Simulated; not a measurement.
# Tl3Se3As, r2SCAN: a self-consistent calculation at fixed positions

Program: an electronic-structure code (development build), plane waves with its own PAW datasets. The cell is strained, with displaced atoms. It was generated, and needn't be a real material.

## Input

Lengths are in Å, energies in eV and positions fractional. Keys for the starting density, mixing and convergence are left out.

```yaml
crystal:
  lattice:
    - [4.996771, 2.948797, 2.358027]
    - [-4.88753, 2.82478, 2.279474]
    - [-0.052781, -5.824766, 2.380416]
  atoms:
    - { symbol: Tl, position: [0.202669, 0.209374, 0.587664] }
    - { symbol: Tl, position: [0.612055, 0.200143, 0.219435] }
    - { symbol: Tl, position: [0.185054, 0.592673, 0.201473] }
    - { symbol: Se, position: [0.640615, 0.662115, 0.029311] }
    - { symbol: Se, position: [0.020508, 0.66164, 0.647424] }
    - { symbol: Se, position: [0.6573, 0.051711, 0.644205] }
    - { symbol: As, position: [0.744555, 0.731495, 0.74773] }
kpoints:
  mp_grid: { grid: [4, 4, 3], shift: [0.0, 0.5, 0.0] }
magnetization:
  spin_polarized: false
scf:
  occupations: { method: fermi_dirac }
  lower_state_search: "off"
hamiltonian:
  pseudopotentials: { kind: paw }
  xc: r2scan
basis:
  ecutwfc: 500
```

## Result

- Free energy: -55675.1391 eV per cell, -7953.5913 eV per atom (its zero depends on the PAW datasets)
- Energy extrapolated to zero smearing: -55675.1126 eV per cell
- Valence electrons: 102
- k-points at the start of the run: 24
- Spin: not polarised

Electrons near each atom are the smooth valence density's integral over a sphere (radii in Å: Tl 1.40, Se 1.40, As 1.40). The spheres may overlap, only waves up to 11 Å⁻¹ are summed, and the values aren't ionic charges.

| Atom | Electrons |
|---|---|
| Tl 1 | 11.18 |
| Tl 2 | 11.20 |
| Tl 3 | 11.16 |
| Se 4 | 15.15 |
| Se 5 | 15.23 |
| Se 6 | 15.01 |
| As 7 | 14.59 |

Long-wave Fourier components of the smooth valence density, as the integral over the cell of the density times exp(-iG·r), in electrons:

| h k l | d, Å | Re | Im |
|---|---|---|---|
| 0 0 1 | 5.503 | -7.31 | 18.0 |
| 1 0 0 | 5.478 | -3.97 | 21.0 |
| 0 1 0 | 5.357 | -5.75 | 18.0 |
| 1 0 -1 | 5.061 | 0.81 | -0.46 |
| 0 1 -1 | 4.952 | 0.49 | 4.49 |
| 1 -1 0 | 4.941 | -0.19 | -0.73 |
| 1 -1 -1 | 3.682 | 8.95 | -10.2 |
| 1 1 -1 | 3.676 | 9.19 | 7.30 |
| 1 -1 1 | 3.671 | 14.4 | 15.9 |
| 1 0 1 | 3.268 | -25.4 | 17.5 |
| 0 1 1 | 3.245 | -24.7 | 20.1 |
| 1 1 0 | 3.238 | -23.9 | 19.3 |
| 1 0 -2 | 3.005 | -7.18 | -2.28 |
| 2 0 -1 | 2.992 | -1.41 | 1.81 |

This state isn't known to be the ground state.
